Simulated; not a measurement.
# PtMg, PBE: a self-consistent calculation at fixed positions

Program: an electronic-structure code (development build), plane waves with its own PAW datasets. The cell is a known structure type with other elements put in, then strained and with its atoms displaced. It was generated, and needn't be a real material.

## Input

Lengths are in Å, energies in eV and positions fractional. Keys for the starting density, mixing and convergence are left out.

```yaml
crystal:
  lattice:
    - [3.172547, -0.054462, -0.04209]
    - [-0.054462, 3.121409, -0.005173]
    - [-0.04209, -0.005173, 3.175918]
  atoms:
    - { symbol: Pt, position: [0.506863, 0.542087, 0.485206] }
    - { symbol: Mg, position: [0.991633, 0.00056, 0.978635] }
kpoints:
  mp_grid: { grid: [6, 6, 6], shift: [0.5, 0.5, 0.5] }
magnetization:
  spin_polarized: false
scf:
  occupations: { method: fermi_dirac }
  lower_state_search: "off"
hamiltonian:
  pseudopotentials: { kind: paw }
  xc: pbe
basis:
  ecutwfc: 420
```

## Result

- Free energy: -14448.4564 eV per cell, -7224.2282 eV per atom (its zero depends on the PAW datasets)
- Energy extrapolated to zero smearing: -14448.4489 eV per cell
- Valence electrons: 28
- k-points at the start of the run: 108
- Spin: not polarised

Electrons near each atom are the smooth valence density's integral over a sphere (radii in Å: Pt 1.40, Mg 1.40). The spheres may overlap, only waves up to 11 Å⁻¹ are summed, and the values aren't ionic charges.

| Atom | Electrons |
|---|---|
| Pt 1 | 17.00 |
| Mg 2 | 9.36 |

Long-wave Fourier components of the smooth valence density, as its integral over the cell times exp(-iG·r), in electrons:

| h k l | d, Å | Re | Im |
|---|---|---|---|
| 0 0 1 | 3.175 | -4.16 | -0.08 |
| 1 0 0 | 3.170 | -4.13 | 0.89 |
| 0 1 0 | 3.120 | -3.62 | 2.95 |
| 1 0 -1 | 2.274 | 13.9 | -1.56 |
| 1 -1 0 | 2.263 | 13.7 | 2.05 |
| 0 1 -1 | 2.230 | 13.2 | -3.49 |
| 0 1 1 | 2.221 | 13.5 | -0.49 |
| 1 0 1 | 2.214 | 13.5 | 1.50 |
| 1 1 0 | 2.186 | 13.0 | -1.93 |
| 1 -1 -1 | 1.857 | -0.03 | -1.14 |
| 1 -1 1 | 1.829 | 0.22 | -0.63 |
| 1 1 -1 | 1.819 | 0.50 | 1.61 |
| 1 1 1 | 1.783 | 0.26 | 2.05 |
| 0 0 2 | 1.587 | 8.47 | 2.00 |

This state isn't known to be the ground state.
